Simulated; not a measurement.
# NiO2Ag2, B3LYP: a self-consistent calculation at fixed positions

Program: an electronic-structure code (development build), plane waves with its own PAW datasets. The cell is strained, with displaced atoms. It was generated, and needn't be a real material.

## Input

Lengths are in Å, energies in eV and positions fractional. Keys for the starting density, mixing and convergence are left out.

```yaml
crystal:
  lattice:
    - [-0.019747, 2.98665, 0.005274]
    - [2.631433, -1.510427, -0.020604]
    - [-0.826562, 1.484497, -8.187935]
  atoms:
    - { symbol: Ni, position: [0.986869, 0.986543, 0.007514], spin: 2.0 }
    - { symbol: O, position: [0.395848, 0.653643, 0.8567] }
    - { symbol: O, position: [0.592469, 0.341117, 0.122936] }
    - { symbol: Ag, position: [0.782207, 0.215752, 0.637054] }
    - { symbol: Ag, position: [0.184539, 0.779377, 0.36035] }
kpoints:
  mp_grid: { grid: [7, 7, 3], shift: [0, 0, 0] }
magnetization:
  spin_polarized: true
scf:
  occupations: { method: methfessel_paxton, width: 0.0107 }
hamiltonian:
  pseudopotentials: { kind: paw }
  xc: b3lyp
basis:
  ecutwfc: 420
```

## Result

- Free energy: -22189.4682 eV per cell, -4437.8936 eV per atom (its zero depends on the PAW datasets)
- Energy extrapolated to zero smearing: -22189.4682 eV per cell
- Valence electrons: 68
- k-points at the start of the run: 74
- Spin: collinear
- Total spin moment of the cell: about 1.2 μB

Electrons near each atom are the smooth valence density's integral over a sphere (radii in Å: Ni 1.38, O 0.95, Ag 1.40). The spheres may overlap, only waves up to 11 Å⁻¹ are summed, and the values aren't ionic charges. The spin moments are the program's own, from other spheres that don't overlap.

| Atom | Electrons | Spin moment, μB |
|---|---|---|
| Ni 1 | 17.80 | 1.19 |
| O 2 | 5.58 | -0.11 |
| O 3 | 5.66 | 0.01 |
| Ag 4 | 17.98 | 0.00 |
| Ag 5 | 17.97 | 0.01 |

Long-wave Fourier components of the smooth valence density, as the integral over the cell of the density times exp(-iG·r), in electrons:

| h k l | d, Å | Re | Im |
|---|---|---|---|
| 0 0 1 | 8.196 | 1.86 | -0.48 |
| 0 0 2 | 4.098 | 9.08 | -1.62 |
| 0 0 3 | 2.732 | 26.1 | -2.60 |
| 0 1 0 | 2.610 | 12.5 | 1.03 |
| 1 -1 1 | 2.592 | 10.7 | -0.72 |
| 1 0 0 | 2.565 | 12.6 | 1.51 |
| 1 -1 0 | 2.558 | -7.19 | -1.79 |
| 0 1 -1 | 2.556 | -5.28 | 1.36 |
| 1 0 1 | 2.527 | -8.78 | -1.91 |
| 0 1 1 | 2.423 | 17.6 | 0.15 |
| 1 -1 2 | 2.394 | 17.4 | -0.88 |
| 1 0 -1 | 2.376 | 15.5 | 2.78 |
| 1 -1 -1 | 2.315 | 35.6 | 1.81 |
| 0 1 -2 | 2.300 | 36.3 | 1.34 |

This state isn't known to be the ground state.
